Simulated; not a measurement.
# CdO2, a composed functional: a self-consistent calculation at fixed positions

Program: an electronic-structure code (development build), plane waves with its own PAW datasets. The cell is a known structure type with other elements put in, at an estimated volume. It was generated, and needn't be a real material.

## Input

Lengths are in Å, energies in eV and positions fractional. Keys for the starting density, mixing and convergence are left out.

```yaml
crystal:
  lattice:
    - [0.0, 2.612409, 2.612409]
    - [2.612409, 0.0, 2.612409]
    - [2.612409, 2.612409, 0.0]
  atoms:
    - { symbol: Cd, position: [0.0, 0.0, 0.0] }
    - { symbol: O, position: [0.25, 0.25, 0.25] }
    - { symbol: O, position: [0.75, 0.75, 0.75] }
kpoints:
  mp_grid: { grid: [6, 6, 6], shift: [0.0, 0.0, 0.0] }
magnetization:
  spin_polarized: false
scf:
  occupations: { method: fermi_dirac }
  lower_state_search: "off"
hamiltonian:
  pseudopotentials: { kind: paw }
  xc:
    exchange: { pbe: { weight: 1.0, kappa: 0.852, mu: 0.1505 } }
    correlation: pbe
basis:
  ecutwfc: 420
```

## Result

- Free energy: -9317.3075 eV per cell, -3105.7692 eV per atom (its zero depends on the PAW datasets)
- Energy extrapolated to zero smearing: -9317.2225 eV per cell
- Valence electrons: 32
- k-points at the start of the run: 16
- Spin: not polarised

Electrons near each atom are the smooth valence density's integral over a sphere (radii in Å: Cd 1.40, O 0.95). The spheres may overlap, only waves up to 11 Å⁻¹ are summed, and the values aren't ionic charges.

| Atom | Electrons |
|---|---|
| Cd 1 | 18.86 |
| O 2 | 5.43 |
| O 3 | 5.43 |

Long-wave Fourier components of the smooth valence density, as its integral over the cell times exp(-iG·r), in electrons:

| h k l | d, Å | Re | Im |
|---|---|---|---|
| 0 1 0 | 3.017 | 13.5 | 0.00 |
| 1 0 0 | 3.017 | 13.5 | 0.00 |
| 1 1 1 | 3.017 | 13.5 | 0.00 |
| 0 0 1 | 3.017 | 13.5 | 0.00 |
| 0 1 1 | 2.612 | 4.25 | 0.00 |
| 1 0 1 | 2.612 | 4.25 | 0.00 |
| 1 1 0 | 2.612 | 4.25 | 0.00 |
| 1 -1 0 | 1.847 | 13.6 | 0.00 |
| 0 1 -1 | 1.847 | 13.6 | 0.00 |
| 1 0 -1 | 1.847 | 13.6 | 0.00 |
| 1 2 1 | 1.847 | 13.6 | 0.00 |
| 2 1 1 | 1.847 | 13.6 | 0.00 |
| 1 1 2 | 1.847 | 13.6 | 0.00 |
| 0 2 1 | 1.575 | 6.46 | 0.00 |

This state isn't known to be the ground state.
